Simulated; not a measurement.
# Br8HgCd3, a composed functional: a self-consistent calculation at fixed positions

Program: an electronic-structure code (development build), plane waves with its own PAW datasets. The cell is a crystal's, with a point defect. It was generated, and needn't be a real material.

## Input

Lengths are in Å, energies in eV and positions fractional. Keys for the starting density, mixing and convergence are left out.

```yaml
crystal:
  lattice:
    - [6.151733, 3.182975, 0.139152]
    - [-2.253038, 3.533646, -0.067869]
    - [0.326273, -0.058649, 12.311902]
  atoms:
    - { symbol: Br, position: [0.140305, 0.535464, 0.98642] }
    - { symbol: Br, position: [0.677776, 0.037505, 0.013487] }
    - { symbol: Br, position: [0.377437, 0.949325, 0.506271] }
    - { symbol: Br, position: [0.817579, 0.467892, 0.4994] }
    - { symbol: Hg, position: [0.109723, 0.540082, 0.388557] }
    - { symbol: Cd, position: [0.724174, 0.96709, 0.373123] }
    - { symbol: Cd, position: [0.368991, 0.958843, 0.874874] }
    - { symbol: Cd, position: [0.802993, 0.491684, 0.857247] }
    - { symbol: Br, position: [0.964615, 0.934525, 0.249459] }
    - { symbol: Br, position: [0.49849, 0.515544, 0.24775] }
    - { symbol: Br, position: [0.019695, 0.964881, 0.74208] }
    - { symbol: Br, position: [0.517546, 0.466274, 0.742634] }
kpoints:
  mp_grid: { grid: [3, 4, 2], shift: [0.5, 0.5, 0.0] }
magnetization:
  spin_polarized: false
scf:
  occupations: { method: fermi_dirac }
  lower_state_search: "off"
hamiltonian:
  pseudopotentials: { kind: paw }
  xc: { exchange: { rpw86: 0.89, b88: 0.11 }, correlation: pbe }
basis:
  ecutwfc: 420
```

## Result

- Free energy: -61313.9721 eV per cell, -5109.4977 eV per atom (its zero depends on the PAW datasets)
- Energy extrapolated to zero smearing: -61313.9720 eV per cell
- Valence electrons: 136
- k-points at the start of the run: 12
- Spin: not polarised

Electrons near each atom are the smooth valence density's integral over a sphere (radii in Å: Br 1.40, Hg 1.40, Cd 1.40). The spheres may overlap, only waves up to 11 Å⁻¹ are summed, and the values aren't ionic charges.

| Atom | Electrons |
|---|---|
| Br 1 | 6.05 |
| Br 2 | 6.02 |
| Br 3 | 6.02 |
| Br 4 | 6.21 |
| Hg 5 | 18.52 |
| Cd 6 | 18.91 |
| Cd 7 | 18.55 |
| Cd 8 | 18.62 |
| Br 9 | 6.29 |
| Br 10 | 6.00 |
| Br 11 | 6.04 |
| Br 12 | 6.11 |

Long-wave Fourier components of the smooth valence density, as its integral over the cell times exp(-iG·r), in electrons:

| h k l | d, Å | Re | Im |
|---|---|---|---|
| 0 0 1 | 12.300 | -3.04 | 2.74 |
| 1 0 0 | 6.894 | 3.63 | 13.4 |
| 0 0 2 | 6.150 | -1.56 | 68.5 |
| 1 0 1 | 6.115 | -6.68 | -12.8 |
| 1 0 -1 | 5.918 | -14.0 | 6.99 |
| 1 0 2 | 4.680 | -7.82 | -0.12 |
| 1 0 -2 | 4.504 | 8.84 | -9.64 |
| 0 1 0 | 4.172 | -0.27 | 13.0 |
| 0 0 3 | 4.100 | -5.31 | -5.26 |
| 0 1 -1 | 3.989 | -3.00 | -0.14 |
| 0 1 1 | 3.914 | 5.59 | -6.44 |
| 1 -1 0 | 3.719 | -27.1 | -3.19 |
| 1 -1 1 | 3.608 | 30.1 | -25.2 |
| 1 0 3 | 3.585 | 13.6 | -11.2 |

This state isn't known to be the ground state.
